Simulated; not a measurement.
# Al2Rb2O4, a composed functional: a self-consistent calculation at fixed positions

Program: an electronic-structure code (development build), plane waves with its own PAW datasets. The cell is a known structure type with other elements put in, at an estimated volume, with no exact symmetry. It was generated, and needn't be a real material.

## Input

Lengths are in Å, energies in eV and positions fractional. Keys for the starting density, mixing and convergence are left out.

```yaml
crystal:
  lattice:
    - [0.03754008, 4.05978645, 4.06686172]
    - [4.20580349, -0.00604121, 4.110443]
    - [4.22025407, 4.11781831, -0.02049178]
  atoms:
    - { symbol: Al, position: [0.125892, 0.125878, 0.118644] }
    - { symbol: Al, position: [0.866387, 0.88348, 0.865671] }
    - { symbol: Rb, position: [0.376656, 0.378475, 0.359584] }
    - { symbol: Rb, position: [0.626083, 0.607538, 0.636178] }
    - { symbol: O, position: [0.001216, 0.992678, 0.014135] }
    - { symbol: O, position: [0.503289, 0.996566, 0.013195] }
    - { symbol: O, position: [0.01137, 0.991586, 0.484429] }
    - { symbol: O, position: [0.00433, 0.507496, 0.981421] }
kpoints:
  mp_grid: { grid: [4, 4, 4], shift: [0.5, 0.0, 0.0] }
magnetization:
  spin_polarized: false
scf:
  occupations: { method: fermi_dirac, width: 0.0375 }
  lower_state_search: "off"
hamiltonian:
  pseudopotentials: { kind: paw }
  xc:
    exchange: { pbe: { weight: 1.0, kappa: 0.647, mu: 0.2075 } }
    correlation: lda
basis:
  ecutwfc: 420
```

## Result

- Free energy: -10000.9343 eV per cell, -1250.1168 eV per atom (its zero depends on the PAW datasets)
- Energy extrapolated to zero smearing: -10000.9343 eV per cell
- Valence electrons: 48
- k-points at the start of the run: 32
- Spin: not polarised

Electrons near each atom are the smooth valence density's integral over a sphere (radii in Å: Al 1.40, Rb 1.40, O 0.95). The spheres may overlap, only waves up to 11 Å⁻¹ are summed, and the values aren't ionic charges.

| Atom | Electrons |
|---|---|
| Al 1 | 4.27 |
| Al 2 | 3.91 |
| Rb 3 | 7.46 |
| Rb 4 | 7.46 |
| O 5 | 5.79 |
| O 6 | 5.84 |
| O 7 | 5.79 |
| O 8 | 5.78 |

Long-wave Fourier components of the smooth valence density, as the integral over the cell of the density times exp(-iG·r), in electrons:

| h k l | d, Å | Re | Im |
|---|---|---|---|
| 0 0 1 | 4.802 | 5.01 | -0.89 |
| 0 1 0 | 4.780 | 3.77 | 0.47 |
| 1 1 1 | 4.769 | -4.15 | -0.16 |
| 1 0 0 | 4.712 | 4.22 | -0.36 |
| 0 1 1 | 4.194 | -0.11 | -1.79 |
| 1 1 0 | 4.098 | 0.77 | 0.53 |
| 1 0 1 | 4.091 | -1.01 | 0.37 |
| 1 1 2 | 2.947 | -8.78 | -0.39 |
| 1 2 1 | 2.940 | -8.73 | -1.14 |
| 1 0 -1 | 2.923 | 8.68 | 0.02 |
| 0 1 -1 | 2.918 | 8.63 | 2.23 |
| 1 -1 0 | 2.910 | 8.58 | -1.07 |
| 2 1 1 | 2.873 | -8.49 | -1.23 |
| 1 2 2 | 2.527 | 12.2 | 1.99 |

This state isn't known to be the ground state.
